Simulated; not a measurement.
# Be2O6NaOs, r2SCAN: a self-consistent calculation at fixed positions

Program: an electronic-structure code (development build), plane waves with its own PAW datasets. The cell is a known structure type with other elements put in, then strained and with its atoms displaced. It was generated, and needn't be a real material.

## Input

Lengths are in Å, energies in eV and positions fractional. Keys for the starting density, mixing and convergence are left out.

```yaml
crystal:
  lattice:
    - [-0.061056, 3.597523, 3.62978]
    - [3.626908, -0.064646, 3.633371]
    - [3.600463, 3.574668, -0.0382]
  atoms:
    - { symbol: Be, position: [0.250826, 0.241476, 0.253594] }
    - { symbol: Be, position: [0.752966, 0.754012, 0.749027] }
    - { symbol: O, position: [0.771617, 0.219, 0.227686] }
    - { symbol: O, position: [0.233425, 0.765652, 0.227979] }
    - { symbol: O, position: [0.220968, 0.764449, 0.785944] }
    - { symbol: O, position: [0.767972, 0.222555, 0.774069] }
    - { symbol: O, position: [0.228288, 0.220782, 0.775126] }
    - { symbol: O, position: [0.777443, 0.778789, 0.229089] }
    - { symbol: Na, position: [0.47628, 0.503077, 0.512665] }
    - { symbol: Os, position: [0.004915, 0.001931, 0.007109] }
kpoints:
  mp_grid: { grid: [4, 4, 4], shift: [0.0, 0.0, 0.5] }
magnetization:
  spin_polarized: false
scf:
  occupations: { method: fermi_dirac }
  lower_state_search: "off"
hamiltonian:
  pseudopotentials: { kind: paw }
  xc: r2scan
basis:
  ecutwfc: 500
```

## Result

- Free energy: -16465.0996 eV per cell, -1646.5100 eV per atom (its zero depends on the PAW datasets)
- Energy extrapolated to zero smearing: -16465.0661 eV per cell
- Valence electrons: 65
- k-points at the start of the run: 32
- Spin: not polarised

Electrons near each atom are the smooth valence density's integral over a sphere (radii in Å: Be 1.31, O 0.95, Na 1.40, Os 1.40). The spheres may overlap, only waves up to 11 Å⁻¹ are summed, and the values aren't ionic charges.

| Atom | Electrons |
|---|---|
| Be 1 | 0.81 |
| Be 2 | 0.81 |
| O 3 | 6.12 |
| O 4 | 6.09 |
| O 5 | 6.01 |
| O 6 | 5.96 |
| O 7 | 6.10 |
| O 8 | 6.04 |
| Na 9 | 9.86 |
| Os 10 | 20.50 |

Long-wave Fourier components of the smooth valence density, as its integral over the cell times exp(-iG·r), in electrons:

| h k l | d, Å | Re | Im |
|---|---|---|---|
| 0 1 0 | 4.237 | 8.58 | 0.17 |
| 1 0 0 | 4.231 | 8.20 | -1.45 |
| 0 0 1 | 4.196 | 8.60 | 0.03 |
| 1 1 1 | 4.137 | 8.45 | -1.23 |
| 1 1 0 | 3.650 | 27.1 | 1.74 |
| 0 1 1 | 3.643 | 27.1 | -1.20 |
| 1 0 1 | 3.617 | 26.8 | -0.66 |
| 1 -1 0 | 2.599 | 6.31 | 1.30 |
| 1 0 -1 | 2.591 | 6.44 | 1.05 |
| 0 1 -1 | 2.585 | 6.43 | 0.93 |
| 1 2 1 | 2.566 | 6.59 | -0.50 |
| 2 1 1 | 2.555 | 6.14 | 0.97 |
| 1 1 2 | 2.537 | 6.26 | -1.60 |
| 1 -1 -1 | 2.214 | -1.24 | -1.33 |

This state isn't known to be the ground state.
